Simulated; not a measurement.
# Ta2B4, r2SCAN: a self-consistent calculation at fixed positions

Program: an electronic-structure code (development build), plane waves with its own PAW datasets. The cell is a known structure type with other elements put in, at an estimated volume, with no exact symmetry. It was generated, and needn't be a real material.

## Input

Lengths are in Å, energies in eV and positions fractional. Keys for the starting density, mixing and convergence are left out.

```yaml
crystal:
  lattice:
    - [4.74573672, 2.73059837, -0.01249269]
    - [-1.59567442, 2.75443651, -0.01346304]
    - [0.00050466, -0.01589642, 3.29371573]
  atoms:
    - { symbol: Ta, position: [0.998023, 0.986871, 0.019129] }
    - { symbol: Ta, position: [0.499568, 0.497653, 0.994239] }
    - { symbol: B, position: [0.162304, 0.491623, 0.500766] }
    - { symbol: B, position: [0.670069, 0.000412, 0.489377] }
    - { symbol: B, position: [0.330354, 0.979479, 0.501126] }
    - { symbol: B, position: [0.831661, 0.495593, 0.507711] }
kpoints:
  mp_grid: { grid: [4, 6, 6], shift: [0.0, 0.5, 0.5] }
magnetization:
  spin_polarized: false
scf:
  occupations: { method: gaussian, width: 0.0481 }
  lower_state_search: "off"
hamiltonian:
  pseudopotentials: { kind: paw }
  xc: r2scan
basis:
  ecutwfc: 500
```

## Result

- Free energy: -20518.7063 eV per cell, -3419.7844 eV per atom (its zero depends on the PAW datasets)
- Energy extrapolated to zero smearing: -20518.7057 eV per cell
- Valence electrons: 38
- k-points at the start of the run: 72
- Spin: not polarised

Electrons near each atom are the smooth valence density's integral over a sphere (radii in Å: Ta 1.40, B 1.15). The spheres may overlap, only waves up to 11 Å⁻¹ are summed, and the values aren't ionic charges.

| Atom | Electrons |
|---|---|
| Ta 1 | 11.52 |
| Ta 2 | 11.48 |
| B 3 | 3.31 |
| B 4 | 3.31 |
| B 5 | 3.28 |
| B 6 | 3.34 |

Long-wave Fourier components of the smooth valence density, as the integral over the cell of the density times exp(-iG·r), in electrons:

| h k l | d, Å | Re | Im |
|---|---|---|---|
| 1 0 0 | 5.475 | 0.12 | 0.15 |
| 0 0 1 | 3.294 | 8.28 | -0.64 |
| 0 1 0 | 3.183 | -0.03 | 0.56 |
| 1 0 -1 | 2.828 | -0.16 | 0.95 |
| 1 0 1 | 2.817 | -0.06 | -0.88 |
| 1 -1 0 | 2.755 | 9.22 | -0.37 |
| 1 1 0 | 2.748 | 9.42 | 0.52 |
| 2 0 0 | 2.738 | 9.21 | 0.14 |
| 0 1 -1 | 2.299 | -0.07 | 1.08 |
| 0 1 1 | 2.279 | 0.02 | -0.55 |
| 1 1 -1 | 2.120 | 8.74 | 0.82 |
| 1 -1 1 | 2.119 | 9.05 | -0.69 |
| 2 0 -1 | 2.110 | 8.96 | 0.45 |
| 1 -1 -1 | 2.108 | 8.85 | -0.05 |

This state isn't known to be the ground state.
